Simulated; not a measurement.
# Y2O2Cl2, PBE: a self-consistent calculation at fixed positions

Program: an electronic-structure code (development build), plane waves with its own PAW datasets. The cell is strained, with displaced atoms. It was generated, and needn't be a real material.

## Input

Lengths are in Å, energies in eV and positions fractional. Keys for the starting density, mixing and convergence are left out.

```yaml
crystal:
  lattice:
    - [3.981676, -0.007007, 0.002171]
    - [-0.007007, 4.005197, 0.015815]
    - [0.003669, 0.026731, 6.740537]
  atoms:
    - { symbol: "Y", position: [0.001164, 0.487628, 0.175066] }
    - { symbol: "Y", position: [0.544214, 0.008584, 0.784889] }
    - { symbol: O, position: [0.944541, 0.018672, 0.001489] }
    - { symbol: O, position: [0.505353, 0.523731, 0.990527] }
    - { symbol: Cl, position: [0.931434, 0.441273, 0.62474] }
    - { symbol: Cl, position: [0.467853, 0.005696, 0.362768] }
kpoints:
  mp_grid: { grid: [5, 5, 3], shift: [0.5, 0.5, 0.0] }
magnetization:
  spin_polarized: false
scf:
  occupations: { method: fermi_dirac }
  lower_state_search: "off"
hamiltonian:
  pseudopotentials: { kind: paw }
  xc: pbe
basis:
  ecutwfc: 420
```

## Result

- Free energy: -11003.2680 eV per cell, -1833.8780 eV per atom (its zero depends on the PAW datasets)
- Energy extrapolated to zero smearing: -11003.2680 eV per cell
- Valence electrons: 48
- k-points at the start of the run: 38
- Spin: not polarised

Electrons near each atom are the smooth valence density's integral over a sphere (radii in Å: Y 1.40, O 0.95, Cl 1.28). The spheres may overlap, only waves up to 11 Å⁻¹ are summed, and the values aren't ionic charges.

| Atom | Electrons |
|---|---|
| Y 1 | 8.81 |
| Y 2 | 8.87 |
| O 3 | 5.68 |
| O 4 | 5.65 |
| Cl 5 | 6.31 |
| Cl 6 | 6.27 |

Long-wave Fourier components of the smooth valence density, as the integral over the cell of the density times exp(-iG·r), in electrons:

| h k l | d, Å | Re | Im |
|---|---|---|---|
| 0 0 1 | 6.740 | 9.45 | 0.72 |
| 0 1 0 | 4.005 | 0.37 | -2.68 |
| 1 0 0 | 3.982 | -0.45 | 4.85 |
| 0 1 1 | 3.455 | -0.53 | 5.99 |
| 0 1 -1 | 3.431 | -2.20 | -3.84 |
| 1 0 1 | 3.430 | -2.38 | -4.03 |
| 1 0 -1 | 3.426 | 4.72 | 7.02 |
| 0 0 2 | 3.370 | 0.49 | -1.82 |
| 1 -1 0 | 2.829 | -7.80 | 3.04 |
| 1 1 0 | 2.819 | -6.32 | -1.40 |
| 1 -1 -1 | 2.613 | 9.67 | 3.32 |
| 1 1 1 | 2.606 | 7.79 | 2.89 |
| 1 -1 1 | 2.604 | 7.60 | 3.28 |
| 1 1 -1 | 2.595 | 8.86 | 1.34 |

This state isn't known to be the ground state.
